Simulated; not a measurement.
# O5Li5Bi, BLYP: a self-consistent calculation at fixed positions

Program: an electronic-structure code (development build), plane waves with its own PAW datasets. The cell is a known structure type with other elements put in, at an estimated volume, with no exact symmetry. It was generated, and needn't be a real material.

## Input

Lengths are in Å, energies in eV and positions fractional. Keys for the starting density, mixing and convergence are left out.

```yaml
crystal:
  lattice:
    - [0.00329738, 4.22261302, 0.01783454]
    - [5.09179856, -2.10734627, -0.03177363]
    - [2.05217503, -0.02250449, -5.63796385]
  atoms:
    - { symbol: O, position: [0.513777, 0.963781, 0.900592] }
    - { symbol: O, position: [0.85766, 0.697575, 0.272009] }
    - { symbol: Li, position: [0.339168, 0.605517, 0.376318] }
    - { symbol: Bi, position: [0.964983, 0.008776, 0.018737] }
    - { symbol: Li, position: [0.711099, 0.442306, 0.666844] }
    - { symbol: O, position: [0.113784, 0.263387, 0.670494] }
    - { symbol: Li, position: [0.972376, 0.932917, 0.447651] }
    - { symbol: Li, position: [0.59072, 0.30048, 0.166941] }
    - { symbol: O, position: [0.903781, 0.677682, 0.805243] }
    - { symbol: O, position: [0.12798, 0.303421, 0.176613] }
    - { symbol: Li, position: [0.346728, 0.566465, 0.869228] }
kpoints:
  mp_grid: { grid: [5, 4, 3], shift: [0.0, 0.5, 0.0] }
magnetization:
  spin_polarized: false
scf:
  occupations: { method: fermi_dirac, width: 0.0143 }
  lower_state_search: "off"
hamiltonian:
  pseudopotentials: { kind: paw }
  xc: blyp
basis:
  ecutwfc: 420
```

## Result

- Free energy: -16297.8719 eV per cell, -1481.6247 eV per atom (its zero depends on the PAW datasets)
- Energy extrapolated to zero smearing: -16297.8719 eV per cell
- Valence electrons: 60
- k-points at the start of the run: 30
- Spin: not polarised

Electrons near each atom are the smooth valence density's integral over a sphere (radii in Å: O 0.95, Li 1.40, Bi 1.40). The spheres may overlap, only waves up to 11 Å⁻¹ are summed, and the values aren't ionic charges.

| Atom | Electrons |
|---|---|
| O 1 | 5.65 |
| O 2 | 5.87 |
| Li 3 | 2.93 |
| Bi 4 | 13.70 |
| Li 5 | 3.71 |
| O 6 | 5.64 |
| Li 7 | 3.56 |
| Li 8 | 2.95 |
| O 9 | 5.62 |
| O 10 | 5.71 |
| Li 11 | 3.42 |

Long-wave Fourier components of the smooth valence density, as the integral over the cell of the density times exp(-iG·r), in electrons:

| h k l | d, Å | Re | Im |
|---|---|---|---|
| 0 0 1 | 5.628 | 15.1 | 1.18 |
| 0 1 0 | 4.778 | 5.01 | 0.42 |
| 0 1 1 | 4.490 | 11.6 | 0.22 |
| 1 0 0 | 3.869 | 17.0 | 2.46 |
| 1 -1 0 | 3.856 | 14.9 | 2.96 |
| 1 -1 -1 | 3.425 | 2.21 | 8.17 |
| 1 0 1 | 3.405 | 2.75 | -0.73 |
| 0 1 -1 | 3.145 | 10.2 | -0.50 |
| 1 0 -1 | 3.008 | 1.96 | 4.17 |
| 1 -1 1 | 2.983 | 2.02 | -2.04 |
| 0 1 2 | 2.904 | -1.00 | 1.38 |
| 0 0 2 | 2.814 | -4.67 | 0.66 |
| 1 -2 -1 | 2.604 | 6.75 | 7.52 |
| 1 1 1 | 2.603 | 4.08 | -0.67 |

This state isn't known to be the ground state.
